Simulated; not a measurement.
# SnHfPd, PBE: a self-consistent calculation at fixed positions

Program: an electronic-structure code (development build), plane waves with its own PAW datasets. The cell is disordered. It was generated, and needn't be a real material.

## Input

Lengths are in Å, energies in eV and positions fractional. Keys for the starting density, mixing and convergence are left out.

```yaml
crystal:
  lattice:
    - [3.470095, 0.022298, 0.951644]
    - [-0.449535, 4.499846, -0.46113]
    - [-0.129083, -0.092584, 4.149871]
  atoms:
    - { symbol: Sn, position: [0.467323, 0.709136, 0.2284] }
    - { symbol: Hf, position: [0.01336, 0.175385, 0.230834] }
    - { symbol: Pd, position: [0.052297, 0.605978, 0.781192] }
kpoints:
  mp_grid: { grid: [5, 4, 5], shift: [0.5, 0.0, 0.5] }
magnetization:
  spin_polarized: false
scf:
  occupations: { method: fermi_dirac }
hamiltonian:
  pseudopotentials: { kind: paw }
  xc: pbe
basis:
  ecutwfc: 420
```

## Result

- Free energy: -28717.8129 eV per cell, -9572.6043 eV per atom (its zero depends on the PAW datasets)
- Energy extrapolated to zero smearing: -28717.7746 eV per cell
- Valence electrons: 58
- k-points at the start of the run: 51
- Spin: not polarised

Electrons near each atom are the smooth valence density's integral over a sphere (radii in Å: Sn 1.40, Hf 1.40, Pd 1.40). The spheres may overlap, only waves up to 11 Å⁻¹ are summed, and the values aren't ionic charges.

| Atom | Electrons |
|---|---|
| Sn 1 | 12.74 |
| Hf 2 | 23.92 |
| Pd 3 | 17.54 |

Long-wave Fourier components of the smooth valence density, as the integral over the cell of the density times exp(-iG·r), in electrons:

| h k l | d, Å | Re | Im |
|---|---|---|---|
| 0 1 0 | 4.494 | -4.68 | 0.48 |
| 0 0 1 | 4.019 | 6.55 | -16.4 |
| 1 0 0 | 3.484 | 22.0 | -7.67 |
| 0 1 -1 | 3.151 | 13.8 | 15.9 |
| 1 0 1 | 2.982 | 3.73 | 0.53 |
| 1 -1 0 | 2.883 | -1.41 | 18.5 |
| 0 1 1 | 2.861 | -15.2 | -13.6 |
| 1 -1 1 | 2.676 | 23.3 | -16.5 |
| 1 1 0 | 2.639 | 3.39 | -12.3 |
| 1 0 -1 | 2.382 | 2.26 | -1.33 |
| 1 1 1 | 2.330 | -25.9 | -13.7 |
| 0 2 0 | 2.247 | -11.2 | -22.3 |
| 1 -1 -1 | 2.109 | -19.7 | 16.0 |
| 1 1 -1 | 2.100 | 23.3 | 10.6 |

This state isn't known to be the ground state.
